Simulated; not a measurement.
# Na2Cr2S4, r2SCAN: a self-consistent calculation at fixed positions

Program: an electronic-structure code (development build), plane waves with its own PAW datasets. The cell is strained, with displaced atoms. It was generated, and needn't be a real material.

## Input

Lengths are in Å, energies in eV and positions fractional. Keys for the starting density, mixing and convergence are left out.

```yaml
crystal:
  lattice:
    - [5.229894, 3.031688, -0.021591]
    - [-1.74048, 3.026807, -0.004704]
    - [-1.757216, 0.989414, 6.271835]
  atoms:
    - { symbol: Na, position: [0.284665, 0.166997, 0.527322] }
    - { symbol: Na, position: [0.769781, 0.735771, 0.500857] }
    - { symbol: Cr, position: [0.016485, 0.032882, 0.003267] }
    - { symbol: Cr, position: [0.513104, 0.542329, 0.994974] }
    - { symbol: S, position: [0.138048, 0.649755, 0.815811] }
    - { symbol: S, position: [0.639672, 0.114802, 0.783092] }
    - { symbol: S, position: [0.373159, 0.955863, 0.185218] }
    - { symbol: S, position: [0.863375, 0.387103, 0.201051] }
kpoints:
  mp_grid: { grid: [3, 5, 3], shift: [0.5, 0.0, 0.5] }
magnetization:
  spin_polarized: false
scf:
  occupations: { method: gaussian, width: 0.2431 }
  lower_state_search: "off"
hamiltonian:
  pseudopotentials: { kind: paw }
  xc: r2scan
basis:
  ecutwfc: 500
```

## Result

- Free energy: -13371.2700 eV per cell, -1671.4087 eV per atom (its zero depends on the PAW datasets)
- Energy extrapolated to zero smearing: -13371.1028 eV per cell
- Valence electrons: 70
- k-points at the start of the run: 23
- Spin: not polarised

Electrons near each atom are the smooth valence density's integral over a sphere (radii in Å: Na 1.40, Cr 1.40, S 1.32). The spheres may overlap, only waves up to 11 Å⁻¹ are summed, and the values aren't ionic charges.

| Atom | Electrons |
|---|---|
| Na 1 | 8.44 |
| Na 2 | 8.40 |
| Cr 3 | 13.68 |
| Cr 4 | 13.62 |
| S 5 | 5.59 |
| S 6 | 5.51 |
| S 7 | 5.55 |
| S 8 | 5.51 |

Long-wave Fourier components of the smooth valence density, as the integral over the cell of the density times exp(-iG·r), in electrons:

| h k l | d, Å | Re | Im |
|---|---|---|---|
| 0 0 1 | 6.271 | 15.4 | 1.70 |
| 1 0 0 | 5.962 | -0.96 | 0.13 |
| 1 0 -1 | 4.729 | -0.35 | -0.43 |
| 1 0 1 | 4.002 | 2.01 | -2.17 |
| 0 1 0 | 3.366 | 4.18 | 0.74 |
| 0 1 1 | 3.361 | -3.06 | 0.12 |
| 0 0 2 | 3.135 | 23.3 | -2.63 |
| 1 1 0 | 2.992 | 4.16 | -7.59 |
| 1 0 -2 | 2.986 | 1.47 | -0.97 |
| 1 -1 -1 | 2.981 | 4.92 | 7.30 |
| 2 0 0 | 2.981 | 4.54 | 1.02 |
| 2 0 -1 | 2.884 | 20.9 | -6.14 |
| 1 1 1 | 2.877 | 21.1 | -3.66 |
| 1 -1 0 | 2.873 | 19.7 | -4.65 |

This state isn't known to be the ground state. Spin polarisation was switched off, and a magnetic state may lie much lower.
